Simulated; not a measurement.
# CdSb2S6, a composed functional: a self-consistent calculation at fixed positions

Program: an electronic-structure code (development build), plane waves with its own PAW datasets. The cell is a known structure type with other elements put in, at an estimated volume. It was generated, and needn't be a real material.

## Input

Lengths are in Å, energies in eV and positions fractional. Keys for the starting density, mixing and convergence are left out.

```yaml
crystal:
  lattice:
    - [3.095735, 5.361965, 0.0]
    - [-3.095735, 5.361965, 0.0]
    - [0.0, 0.0, 6.281506]
  atoms:
    - { symbol: Cd, position: [0.0, 0.0, 0.0] }
    - { symbol: Sb, position: [0.33333, 0.33334, 0.5] }
    - { symbol: Sb, position: [0.66667, 0.66666, 0.5] }
    - { symbol: S, position: [0.377, 0.623, 0.2965] }
    - { symbol: S, position: [0.0, 0.377, 0.2965] }
    - { symbol: S, position: [0.623, 0.0, 0.2965] }
    - { symbol: S, position: [0.0, 0.623, 0.7035] }
    - { symbol: S, position: [0.623, 0.377, 0.7035] }
    - { symbol: S, position: [0.377, 0.0, 0.7035] }
kpoints:
  mp_grid: { grid: [2, 2, 2], shift: [0, 0, 0] }
magnetization:
  spin_polarized: false
scf:
  occupations: { method: fermi_dirac }
hamiltonian:
  pseudopotentials: { kind: paw }
  xc:
    exchange: hjs_pbesol
    correlation: pbesol
    exx: { coeff: 0.275, omega: 0.204 }
basis:
  ecutwfc: 420
```

## Result

The hybrid ran on the mesh above. Its free energy and density were then corrected to a 4×4×3 mesh, by adding the change that a PBEsol run showed between the two meshes.

- Free energy: -26424.7038 eV per cell, -2936.0782 eV per atom (its zero depends on the PAW datasets)
- Valence electrons: 86
- k-points at the start of the run: 4
- Spin: not polarised

Electrons near each atom are the smooth valence density's integral over a sphere (radii in Å: Cd 1.40, Sb 1.40, S 1.32). The spheres may overlap, only waves up to 11 Å⁻¹ are summed, and the values aren't ionic charges.

| Atom | Electrons |
|---|---|
| Cd 1 | 18.30 |
| Sb 2 | 13.72 |
| Sb 3 | 13.72 |
| S 4 | 5.54 |
| S 5 | 5.54 |
| S 6 | 5.54 |
| S 7 | 5.54 |
| S 8 | 5.54 |
| S 9 | 5.54 |

Long-wave Fourier components of the smooth valence density, as its integral over the cell times exp(-iG·r), in electrons:

| h k l | d, Å | Re | Im |
|---|---|---|---|
| 0 0 1 | 6.282 | -16.5 | 0.00 |
| 1 1 0 | 5.362 | 1.02 | 0.00 |
| 0 1 0 | 5.362 | 1.02 | 0.00 |
| 1 0 0 | 5.362 | 1.02 | 0.00 |
| 1 1 1 | 4.078 | 27.2 | 0.00 |
| 1 1 -1 | 4.078 | 27.2 | 0.00 |
| 0 1 1 | 4.078 | 27.2 | 0.00 |
| 0 1 -1 | 4.078 | 27.2 | 0.00 |
| 1 0 1 | 4.078 | 27.2 | 0.00 |
| 1 0 -1 | 4.078 | 27.2 | 0.00 |
| 0 0 2 | 3.141 | 18.0 | 0.00 |
| 1 2 0 | 3.096 | 23.8 | 0.00 |
| 1 -1 0 | 3.096 | 23.8 | 0.00 |
| 2 1 0 | 3.096 | 23.8 | 0.00 |

This state isn't known to be the ground state.
